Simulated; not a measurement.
# RuBr2, PBE: a self-consistent calculation at fixed positions

Program: an electronic-structure code (development build), plane waves with its own PAW datasets. The cell is a known structure type with other elements put in, at an estimated volume. It was generated, and needn't be a real material.

## Input

Lengths are in Å, energies in eV and positions fractional. Keys for the starting density, mixing and convergence are left out.

```yaml
crystal:
  lattice:
    - [3.974284, 0.0, 0.0]
    - [-1.987142, 3.441832, 0.0]
    - [0.0, -2.294551, 6.329788]
  atoms:
    - { symbol: Ru, position: [0.0, 0.0, 0.0] }
    - { symbol: Br, position: [0.25, 0.5, 0.75] }
    - { symbol: Br, position: [0.75, 0.5, 0.25] }
kpoints:
  mp_grid: { grid: [5, 6, 3], shift: [0.0, 0.0, 0.5] }
magnetization:
  spin_polarized: false
scf:
  occupations: { method: fermi_dirac }
  lower_state_search: "off"
hamiltonian:
  pseudopotentials: { kind: paw }
  xc: pbe
basis:
  ecutwfc: 420
```

## Result

- Free energy: -11444.3440 eV per cell, -3814.7813 eV per atom (its zero depends on the PAW datasets)
- Energy extrapolated to zero smearing: -11444.3205 eV per cell
- Valence electrons: 30
- k-points at the start of the run: 46
- Spin: not polarised

Electrons near each atom are the smooth valence density's integral over a sphere (radii in Å: Ru 1.40, Br 1.40). The spheres may overlap, only waves up to 11 Å⁻¹ are summed, and the values aren't ionic charges.

| Atom | Electrons |
|---|---|
| Ru 1 | 14.61 |
| Br 2 | 5.98 |
| Br 3 | 5.98 |

Long-wave Fourier components of the smooth valence density, as its integral over the cell times exp(-iG·r), in electrons:

| h k l | d, Å | Re | Im |
|---|---|---|---|
| 0 0 1 | 6.330 | 14.1 | 0.00 |
| 0 1 -1 | 3.387 | 10.6 | 0.00 |
| 1 0 0 | 3.387 | 10.6 | 0.00 |
| 1 -1 0 | 3.387 | 10.6 | 0.00 |
| 0 1 0 | 3.236 | 3.86 | 0.00 |
| 1 0 -1 | 3.236 | 3.86 | 0.00 |
| 1 -1 1 | 3.236 | 3.86 | 0.00 |
| 0 0 2 | 3.165 | 3.93 | 0.00 |
| 0 1 -2 | 2.787 | 13.7 | 0.00 |
| 1 0 1 | 2.787 | 13.7 | 0.00 |
| 1 -1 -1 | 2.787 | 13.7 | 0.00 |
| 0 1 1 | 2.550 | 8.15 | 0.00 |
| 1 0 -2 | 2.550 | 8.15 | 0.00 |
| 1 -1 2 | 2.550 | 8.15 | 0.00 |

This state isn't known to be the ground state.
